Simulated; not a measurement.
# SnN2Be2, PBE: a self-consistent calculation at fixed positions

Program: an electronic-structure code (development build), plane waves with its own PAW datasets. The cell is a known structure type with other elements put in, at an estimated volume. It was generated, and needn't be a real material.

## Input

Lengths are in Å, energies in eV and positions fractional. Keys for the starting density, mixing and convergence are left out.

```yaml
crystal:
  lattice:
    - [1.559755, 2.701569, 0.0]
    - [-1.559755, 2.701569, 0.0]
    - [0.0, 0.0, 5.370711]
  atoms:
    - { symbol: Sn, position: [0.0, 0.0, 0.0] }
    - { symbol: "N", position: [0.33333, 0.33334, 0.2759] }
    - { symbol: "N", position: [0.66667, 0.66666, 0.7241] }
    - { symbol: Be, position: [0.33333, 0.33334, 0.622] }
    - { symbol: Be, position: [0.66667, 0.66666, 0.378] }
kpoints:
  mp_grid: { grid: [7, 7, 4], shift: [0.0, 0.0, 0.0] }
magnetization:
  spin_polarized: false
scf:
  occupations: { method: fermi_dirac }
  lower_state_search: "off"
hamiltonian:
  pseudopotentials: { kind: paw }
  xc: pbe
basis:
  ecutwfc: 420
```

## Result

- Free energy: -6976.5829 eV per cell, -1395.3166 eV per atom (its zero depends on the PAW datasets)
- Energy extrapolated to zero smearing: -6976.5673 eV per cell
- Valence electrons: 28
- k-points at the start of the run: 28
- Spin: not polarised

Electrons near each atom are the smooth valence density's integral over a sphere (radii in Å: Sn 1.40, N 1.02, Be 1.31). The spheres may overlap, only waves up to 11 Å⁻¹ are summed, and the values aren't ionic charges.

| Atom | Electrons |
|---|---|
| Sn 1 | 12.61 |
| N 2 | 5.01 |
| N 3 | 5.01 |
| Be 4 | 2.88 |
| Be 5 | 2.88 |

Long-wave Fourier components of the smooth valence density, as its integral over the cell times exp(-iG·r), in electrons:

| h k l | d, Å | Re | Im |
|---|---|---|---|
| 0 0 1 | 5.371 | 8.06 | 0.00 |
| 0 1 0 | 2.702 | 3.83 | 0.00 |
| 1 0 0 | 2.702 | 3.83 | 0.00 |
| 1 1 0 | 2.702 | 3.83 | 0.00 |
| 0 0 2 | 2.685 | 1.55 | 0.00 |
| 0 1 1 | 2.413 | 2.81 | 0.00 |
| 0 1 -1 | 2.413 | 11.7 | 0.00 |
| 1 0 1 | 2.413 | 2.81 | 0.00 |
| 1 0 -1 | 2.413 | 11.7 | 0.00 |
| 1 1 1 | 2.413 | 11.7 | 0.00 |
| 1 1 -1 | 2.413 | 2.81 | 0.00 |
| 0 1 2 | 1.905 | 7.65 | 0.00 |
| 0 1 -2 | 1.905 | 5.76 | 0.00 |
| 1 0 2 | 1.905 | 7.65 | 0.00 |

This state isn't known to be the ground state.
